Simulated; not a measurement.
# Pd, PBE: a self-consistent calculation at fixed positions

Program: an electronic-structure code (development build), plane waves with its own PAW datasets. The system is an isolated atom, molecule or cluster in a periodic box.

## Input

Lengths are in Å, energies in eV and positions fractional. Keys for the starting density, mixing and convergence are left out.

```yaml
crystal:
  lattice:
    - [10.345146, 0.0, 0.0]
    - [0.0, 10.141233, 0.0]
    - [0.0, 0.0, 10.456992]
  atoms:
    - { symbol: Pd, position: [0.33355, 0.956752, 0.707684] }
kpoints:
  mp_grid: { grid: [1, 1, 1], shift: [0.0, 0.0, 0.0] }
magnetization:
  spin_polarized: false
scf:
  occupations: { method: gaussian, width: 0.0333 }
  lower_state_search: "off"
hamiltonian:
  pseudopotentials: { kind: paw }
  xc: pbe
basis:
  ecutwfc: 420
```

## Result

- Free energy: -6969.1380 eV per cell, -6969.1380 eV per atom (its zero depends on the PAW datasets)
- Energy extrapolated to zero smearing: -6969.1380 eV per cell
- Valence electrons: 18
- k-points at the start of the run: 1
- Spin: not polarised

Electrons near each atom are the smooth valence density's integral over a sphere (radii in Å: Pd 1.40). The spheres may overlap, only waves up to 11 Å⁻¹ are summed, and the values aren't ionic charges.

| Atom | Electrons |
|---|---|
| Pd 1 | 17.00 |

Long-wave Fourier components of the smooth valence density, as its integral over the cell times exp(-iG·r), in electrons:

| h k l | d, Å | Re | Im |
|---|---|---|---|
| 0 0 1 | 10.457 | -4.55 | 16.7 |
| 1 0 0 | 10.345 | -8.67 | -15.0 |
| 0 1 0 | 10.141 | 16.6 | 4.64 |
| 1 0 1 | 7.354 | 16.1 | -4.27 |
| 1 0 -1 | 7.354 | -11.7 | 11.8 |
| 0 1 1 | 7.280 | -8.52 | 14.3 |
| 0 1 -1 | 7.280 | 0.10 | -16.6 |
| 1 1 0 | 7.242 | -4.16 | -16.1 |
| 1 -1 0 | 7.242 | -11.9 | -11.6 |
| 1 1 1 | 5.954 | 16.0 | 0.20 |
| 1 1 -1 | 5.954 | -13.9 | 7.95 |
| 1 -1 1 | 5.954 | 13.8 | -8.11 |
| 1 -1 -1 | 5.954 | -7.79 | 14.0 |
| 0 0 2 | 5.229 | -13.4 | -7.86 |

This state isn't known to be the ground state.
